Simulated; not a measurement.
# Zr4B4Au2, ωPBEh: a self-consistent calculation at fixed positions

Program: an electronic-structure code (development build), plane waves with its own PAW datasets. The cell is a known structure type with other elements put in, at an estimated volume. It was generated, and needn't be a real material.

## Input

Lengths are in Å, energies in eV and positions fractional. Keys for the starting density, mixing and convergence are left out.

```yaml
crystal:
  lattice:
    - [3.493533, 0.0, 0.0]
    - [-1.746766, 3.02549, 0.0]
    - [0.0, 0.0, 12.401025]
  atoms:
    - { symbol: Zr, position: [0.3333, 0.6667, 0.8975] }
    - { symbol: Zr, position: [0.6666, 0.3333, 0.3975] }
    - { symbol: Zr, position: [0.3333, 0.6667, 0.6025] }
    - { symbol: Zr, position: [0.6667, 0.3334, 0.1025] }
    - { symbol: B, position: [0.3333, 0.6667, 0.0809] }
    - { symbol: B, position: [0.6666, 0.3333, 0.5809] }
    - { symbol: B, position: [0.3333, 0.6667, 0.4191] }
    - { symbol: B, position: [0.6667, 0.3334, 0.9191] }
    - { symbol: Au, position: [0.0, 0.0, 0.25] }
    - { symbol: Au, position: [0.0, 0.0, 0.75] }
kpoints:
  mp_grid: { grid: [4, 4, 1], shift: [0, 0, 0] }
magnetization:
  spin_polarized: false
scf:
  occupations: { method: fermi_dirac }
hamiltonian:
  pseudopotentials: { kind: paw }
  xc: wpbeh
basis:
  ecutwfc: 420
```

## Result

The hybrid ran on the mesh above. Its free energy and density were then corrected to a 6×6×2 mesh, by adding the change that a PBE run showed between the two meshes.

- Free energy: -43634.0779 eV per cell, -4363.4078 eV per atom (its zero depends on the PAW datasets)
- Valence electrons: 98
- k-points at the start of the run: 7
- Spin: not polarised

Electrons near each atom are the smooth valence density's integral over a sphere (radii in Å: Zr 1.40, B 1.15, Au 1.40). The spheres may overlap, only waves up to 11 Å⁻¹ are summed, and the values aren't ionic charges.

| Atom | Electrons |
|---|---|
| Zr 1 | 10.93 |
| Zr 2 | 10.93 |
| Zr 3 | 10.93 |
| Zr 4 | 10.93 |
| B 5 | 3.41 |
| B 6 | 3.41 |
| B 7 | 3.41 |
| B 8 | 3.41 |
| Au 9 | 18.17 |
| Au 10 | 18.17 |

Long-wave Fourier components of the smooth valence density, as its integral over the cell times exp(-iG·r), in electrons:

| h k l | d, Å | Re | Im |
|---|---|---|---|
| 0 0 2 | 6.200 | -16.9 | 0.00 |
| 0 0 4 | 3.100 | 0.37 | 0.00 |
| 0 1 0 | 3.026 | 8.67 | 0.00 |
| 1 0 0 | 3.026 | 8.67 | 0.00 |
| 1 -1 0 | 3.026 | 8.66 | 0.00 |
| 0 1 1 | 2.939 | -9.62 | 0.00 |
| 0 1 -1 | 2.939 | 9.62 | 0.00 |
| 1 0 1 | 2.939 | 9.62 | 0.00 |
| 1 0 -1 | 2.939 | -9.62 | 0.00 |
| 1 -1 1 | 2.939 | -9.62 | 0.00 |
| 1 -1 -1 | 2.939 | 9.62 | 0.00 |
| 0 1 2 | 2.719 | -25.6 | 0.00 |
| 0 1 -2 | 2.719 | -25.6 | 0.00 |
| 1 0 2 | 2.719 | -25.6 | 0.00 |

This state isn't known to be the ground state.
